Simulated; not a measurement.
# CsSi, PBE: a self-consistent calculation at fixed positions

Program: an electronic-structure code (development build), plane waves with its own PAW datasets. The cell is a known structure type with other elements put in, then strained and with its atoms displaced. It was generated, and needn't be a real material.

## Input

Lengths are in Å, energies in eV and positions fractional. Keys for the starting density, mixing and convergence are left out.

```yaml
crystal:
  lattice:
    - [0.057797, 3.272978, 3.260593]
    - [3.390246, -0.053759, 3.372149]
    - [3.23372, 3.228008, 0.102767]
  atoms:
    - { symbol: Cs, position: [0.047229, 0.988314, 0.013721] }
    - { symbol: Si, position: [0.530113, 0.52704, 0.467443] }
kpoints:
  mp_grid: { grid: [5, 5, 5], shift: [0.5, 0.0, 0.0] }
magnetization:
  spin_polarized: false
scf:
  occupations: { method: fermi_dirac }
  lower_state_search: "off"
hamiltonian:
  pseudopotentials: { kind: paw }
  xc: pbe
basis:
  ecutwfc: 420
```

## Result

- Free energy: -6303.6017 eV per cell, -3151.8008 eV per atom (its zero depends on the PAW datasets)
- Energy extrapolated to zero smearing: -6303.5434 eV per cell
- Valence electrons: 13
- k-points at the start of the run: 63
- Spin: not polarised

Electrons near each atom are the smooth valence density's integral over a sphere (radii in Å: Cs 1.40, Si 1.40). The spheres may overlap, only waves up to 11 Å⁻¹ are summed, and the values aren't ionic charges.

| Atom | Electrons |
|---|---|
| Cs 1 | 6.72 |
| Si 2 | 2.88 |

Long-wave Fourier components of the smooth valence density, as its integral over the cell times exp(-iG·r), in electrons:

| h k l | d, Å | Re | Im |
|---|---|---|---|
| 0 1 0 | 3.905 | 2.67 | 0.64 |
| 1 1 1 | 3.821 | 2.41 | -1.06 |
| 1 0 0 | 3.731 | 2.38 | -0.92 |
| 0 0 1 | 3.664 | 2.52 | -0.69 |
| 0 1 1 | 3.277 | 4.81 | 0.00 |
| 1 0 1 | 3.276 | 4.57 | -1.26 |
| 1 1 0 | 3.260 | 4.60 | -1.23 |
| 1 2 1 | 2.390 | 1.83 | -0.47 |
| 1 -1 0 | 2.352 | 1.69 | -0.53 |
| 0 1 -1 | 2.312 | 1.62 | 0.10 |
| 2 1 1 | 2.309 | 1.39 | -0.86 |
| 1 1 2 | 2.283 | 1.47 | -0.47 |
| 1 0 -1 | 2.239 | 1.38 | -0.35 |
| 0 2 1 | 2.029 | 0.66 | 0.05 |

This state isn't known to be the ground state.
